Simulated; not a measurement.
# Bi2Cl4, PBE: a self-consistent calculation at fixed positions

Program: an electronic-structure code (development build), plane waves with its own PAW datasets. The cell is disordered. It was generated, and needn't be a real material.

## Input

Lengths are in Å, energies in eV and positions fractional. Keys for the starting density, mixing and convergence are left out.

```yaml
crystal:
  lattice:
    - [5.400037, -0.371148, 1.771172]
    - [-0.197179, 5.656511, 0.330664]
    - [0.301557, 1.165385, 5.186646]
  atoms:
    - { symbol: Bi, position: [0.058197, 0.606075, 0.426445] }
    - { symbol: Bi, position: [0.38563, 0.280677, 0.766189] }
    - { symbol: Cl, position: [0.508601, 0.765315, 0.861538] }
    - { symbol: Cl, position: [0.475172, 0.040345, 0.30186] }
    - { symbol: Cl, position: [0.898876, 0.097711, 0.413465] }
    - { symbol: Cl, position: [0.970465, 0.845016, 0.889909] }
kpoints:
  mp_grid: { grid: [4, 4, 4], shift: [0.0, 0.0, 0.5] }
magnetization:
  spin_polarized: false
scf:
  occupations: { method: fermi_dirac }
  lower_state_search: "off"
hamiltonian:
  pseudopotentials: { kind: paw }
  xc: pbe
basis:
  ecutwfc: 420
```

## Result

- Free energy: -29111.9926 eV per cell, -4851.9988 eV per atom (its zero depends on the PAW datasets)
- Energy extrapolated to zero smearing: -29111.9464 eV per cell
- Valence electrons: 58
- k-points at the start of the run: 32
- Spin: not polarised

Electrons near each atom are the smooth valence density's integral over a sphere (radii in Å: Bi 1.40, Cl 1.28). The spheres may overlap, only waves up to 11 Å⁻¹ are summed, and the values aren't ionic charges.

| Atom | Electrons |
|---|---|
| Bi 1 | 12.51 |
| Bi 2 | 12.50 |
| Cl 3 | 6.17 |
| Cl 4 | 6.15 |
| Cl 5 | 6.18 |
| Cl 6 | 6.16 |

Long-wave Fourier components of the smooth valence density, as its integral over the cell times exp(-iG·r), in electrons:

| h k l | d, Å | Re | Im |
|---|---|---|---|
| 0 1 0 | 5.353 | 2.39 | 1.38 |
| 1 0 0 | 5.252 | 1.00 | -8.04 |
| 0 0 1 | 4.738 | -7.48 | 5.70 |
| 1 0 1 | 4.460 | -5.71 | -9.11 |
| 0 1 1 | 4.298 | 8.53 | -0.42 |
| 1 -1 0 | 4.170 | -1.39 | -5.16 |
| 1 1 1 | 3.688 | -0.86 | -6.23 |
| 1 1 0 | 3.434 | -7.88 | 15.4 |
| 1 -1 1 | 3.213 | 13.1 | 13.8 |
| 0 1 -1 | 3.090 | 0.28 | 3.66 |
| 1 -1 -1 | 3.053 | 6.29 | -14.1 |
| 1 0 -1 | 2.997 | -12.0 | 8.87 |
| 2 0 1 | 2.789 | -9.22 | 2.27 |
| 0 2 1 | 2.736 | -17.5 | -1.42 |

This state isn't known to be the ground state.
